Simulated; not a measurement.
# SbS, PBE: a self-consistent calculation at fixed positions

Program: an electronic-structure code (development build), plane waves with its own PAW datasets. The cell is a known structure type with other elements put in, at an estimated volume. It was generated, and needn't be a real material.

## Input

Lengths are in Å, energies in eV and positions fractional. Keys for the starting density, mixing and convergence are left out.

```yaml
crystal:
  lattice:
    - [0.0, 3.008743, 3.008743]
    - [3.008743, 0.0, 3.008743]
    - [3.008743, 3.008743, 0.0]
  atoms:
    - { symbol: Sb, position: [0.0, 0.0, 0.0] }
    - { symbol: S, position: [0.25, 0.25, 0.25] }
kpoints:
  mp_grid: { grid: [5, 5, 5], shift: [0.0, 0.0, 0.0] }
magnetization:
  spin_polarized: false
scf:
  occupations: { method: cold, width: 0.0163 }
  lower_state_search: "off"
hamiltonian:
  pseudopotentials: { kind: paw }
  xc: pbe
basis:
  ecutwfc: 420
```

## Result

- Free energy: -7385.5914 eV per cell, -3692.7957 eV per atom (its zero depends on the PAW datasets)
- Energy extrapolated to zero smearing: -7385.5910 eV per cell
- Valence electrons: 21
- k-points at the start of the run: 10
- Spin: not polarised

Electrons near each atom are the smooth valence density's integral over a sphere (radii in Å: Sb 1.40, S 1.32). The spheres may overlap, only waves up to 11 Å⁻¹ are summed, and the values aren't ionic charges.

| Atom | Electrons |
|---|---|
| Sb 1 | 13.02 |
| S 2 | 5.36 |

Long-wave Fourier components of the smooth valence density, as its integral over the cell times exp(-iG·r), in electrons:

| h k l | d, Å | Re | Im |
|---|---|---|---|
| 0 0 1 | 3.474 | 9.82 | -3.23 |
| 0 1 0 | 3.474 | 9.82 | -3.23 |
| 1 0 0 | 3.474 | 9.82 | -3.23 |
| 1 1 1 | 3.474 | 9.82 | 3.23 |
| 0 1 1 | 3.009 | 6.22 | 0.00 |
| 1 0 1 | 3.009 | 6.22 | 0.00 |
| 1 1 0 | 3.009 | 6.22 | 0.00 |
| 1 2 1 | 2.127 | 7.40 | 0.00 |
| 2 1 1 | 2.127 | 7.40 | 0.00 |
| 0 1 -1 | 2.127 | 7.40 | 0.00 |
| 1 0 -1 | 2.127 | 7.40 | 0.00 |
| 1 1 2 | 2.127 | 7.40 | 0.00 |
| 1 -1 0 | 2.127 | 7.40 | 0.00 |
| 0 1 2 | 1.814 | 5.19 | 0.44 |

This state isn't known to be the ground state.
